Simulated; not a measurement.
# Pt3Dy, PBE: a self-consistent calculation at fixed positions

Program: an electronic-structure code (development build), plane waves with its own PAW datasets. The cell is a known structure type with other elements put in, then strained and with its atoms displaced. It was generated, and needn't be a real material.

## Input

Lengths are in Å, energies in eV and positions fractional. Keys for the starting density, mixing and convergence are left out.

```yaml
crystal:
  lattice:
    - [4.03802, 0.014258, -0.001833]
    - [0.014258, 4.041612, -0.004939]
    - [-0.001833, -0.004939, 4.109292]
  atoms:
    - { symbol: Pt, position: [0.018364, 0.501242, 0.486263] }
    - { symbol: Pt, position: [0.487447, 0.998328, 0.503348] }
    - { symbol: Pt, position: [0.47765, 0.511094, 0.985146] }
    - { symbol: Dy, position: [0.009846, 0.003264, 0.005419] }
kpoints:
  mp_grid: { grid: [5, 5, 5], shift: [0.5, 0.0, 0.5] }
magnetization:
  spin_polarized: false
scf:
  occupations: { method: fermi_dirac }
  lower_state_search: "off"
hamiltonian:
  pseudopotentials: { kind: paw }
  xc: pbe
basis:
  ecutwfc: 420
```

## Result

- Free energy: -48173.8037 eV per cell, -12043.4509 eV per atom (its zero depends on the PAW datasets)
- Energy extrapolated to zero smearing: -48173.3743 eV per cell
- Valence electrons: 74
- k-points at the start of the run: 63
- Spin: not polarised

Electrons near each atom are the smooth valence density's integral over a sphere (radii in Å: Pt 1.40, Dy 1.40). The spheres may overlap, only waves up to 11 Å⁻¹ are summed, and the values aren't ionic charges.

| Atom | Electrons |
|---|---|
| Pt 1 | 17.06 |
| Pt 2 | 17.05 |
| Pt 3 | 17.06 |
| Dy 4 | 18.23 |

Long-wave Fourier components of the smooth valence density, as the integral over the cell of the density times exp(-iG·r), in electrons:

| h k l | d, Å | Re | Im |
|---|---|---|---|
| 0 0 1 | 4.109 | 1.64 | -0.15 |
| 0 1 0 | 4.042 | 1.68 | 0.88 |
| 1 0 0 | 4.038 | 1.72 | -5.45 |
| 0 1 -1 | 2.885 | 1.91 | 0.56 |
| 1 0 -1 | 2.881 | 1.99 | 2.29 |
| 1 0 1 | 2.879 | 2.04 | -2.71 |
| 0 1 1 | 2.878 | 1.77 | 0.02 |
| 1 1 0 | 2.867 | 1.88 | 0.06 |
| 1 -1 0 | 2.846 | 1.68 | 2.04 |
| 1 1 -1 | 2.354 | 34.6 | -1.48 |
| 1 1 1 | 2.349 | 34.6 | 0.41 |
| 1 -1 1 | 2.341 | 34.2 | 1.89 |
| 1 -1 -1 | 2.339 | 34.3 | 0.04 |
| 0 0 2 | 2.055 | 28.6 | 1.51 |

This state isn't known to be the ground state. Spin polarisation was switched off, and a magnetic state may lie much lower.
